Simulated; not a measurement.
# Pt4As12, LDA: a self-consistent calculation at fixed positions

Program: an electronic-structure code (development build), plane waves with its own PAW datasets. The cell is a known structure type with other elements put in, then strained and with its atoms displaced. It was generated, and needn't be a real material.

## Input

Lengths are in Å, energies in eV and positions fractional. Keys for the starting density, mixing and convergence are left out.

```yaml
crystal:
  lattice:
    - [-4.058179, 4.260732, 4.459914]
    - [4.157644, -3.87164, 4.170287]
    - [4.052317, 3.865779, -4.070822]
  atoms:
    - { symbol: Pt, position: [0.504208, 0.507229, 0.506606] }
    - { symbol: Pt, position: [0.98787, 0.004139, 0.500528] }
    - { symbol: Pt, position: [0.512125, 0.01402, 0.99014] }
    - { symbol: Pt, position: [0.992495, 0.484171, 0.99154] }
    - { symbol: As, position: [0.492922, 0.149712, 0.369136] }
    - { symbol: As, position: [0.815876, 0.142535, 0.655358] }
    - { symbol: As, position: [0.504756, 0.843313, 0.64682] }
    - { symbol: As, position: [0.199276, 0.853045, 0.364708] }
    - { symbol: As, position: [0.3519, 0.483376, 0.125705] }
    - { symbol: As, position: [0.653007, 0.789699, 0.130735] }
    - { symbol: As, position: [0.646772, 0.502251, 0.855393] }
    - { symbol: As, position: [0.355019, 0.21556, 0.859523] }
    - { symbol: As, position: [0.142285, 0.345831, 0.492439] }
    - { symbol: As, position: [0.154083, 0.649912, 0.800466] }
    - { symbol: As, position: [0.861, 0.667793, 0.504053] }
    - { symbol: As, position: [0.854997, 0.328178, 0.199811] }
kpoints:
  mp_grid: { grid: [3, 3, 3], shift: [0.0, 0.5, 0.0] }
magnetization:
  spin_polarized: false
scf:
  occupations: { method: fermi_dirac }
  lower_state_search: "off"
hamiltonian:
  pseudopotentials: { kind: paw }
  xc: lda
basis:
  ecutwfc: 420
```

## Result

- Free energy: -106264.9504 eV per cell, -6641.5594 eV per atom (its zero depends on the PAW datasets)
- Energy extrapolated to zero smearing: -106264.8230 eV per cell
- Valence electrons: 252
- k-points at the start of the run: 14
- Spin: not polarised

Electrons near each atom are the smooth valence density's integral over a sphere (radii in Å: Pt 1.40, As 1.40). The spheres may overlap, only waves up to 11 Å⁻¹ are summed, and the values aren't ionic charges.

| Atom | Electrons |
|---|---|
| Pt 1 | 17.62 |
| Pt 2 | 17.73 |
| Pt 3 | 17.59 |
| Pt 4 | 17.45 |
| As 5 | 14.28 |
| As 6 | 14.67 |
| As 7 | 14.64 |
| As 8 | 14.29 |
| As 9 | 14.52 |
| As 10 | 14.48 |
| As 11 | 14.61 |
| As 12 | 14.67 |
| As 13 | 14.45 |
| As 14 | 14.28 |
| As 15 | 14.35 |
| As 16 | 14.46 |

Long-wave Fourier components of the smooth valence density, as its integral over the cell times exp(-iG·r), in electrons:

| h k l | d, Å | Re | Im |
|---|---|---|---|
| 1 0 0 | 6.190 | -16.4 | 2.64 |
| 0 1 0 | 6.010 | -17.1 | -3.75 |
| 1 0 -1 | 5.869 | -20.7 | 4.21 |
| 1 -1 0 | 5.774 | -11.6 | 5.53 |
| 0 0 1 | 5.757 | -16.4 | 5.60 |
| 0 1 -1 | 5.641 | -19.4 | -2.93 |
| 1 1 -1 | 4.300 | -34.8 | 0.89 |
| 1 -1 -1 | 4.104 | -31.3 | 1.88 |
| 1 -1 1 | 4.050 | -34.4 | 0.68 |
| 1 1 0 | 3.590 | -13.9 | 1.80 |
| 2 0 -1 | 3.534 | -19.2 | -4.42 |
| 1 0 1 | 3.461 | -18.2 | -0.60 |
| 0 1 1 | 3.444 | -22.4 | -5.60 |
| 2 -1 0 | 3.441 | -21.0 | 6.52 |

This state isn't known to be the ground state.
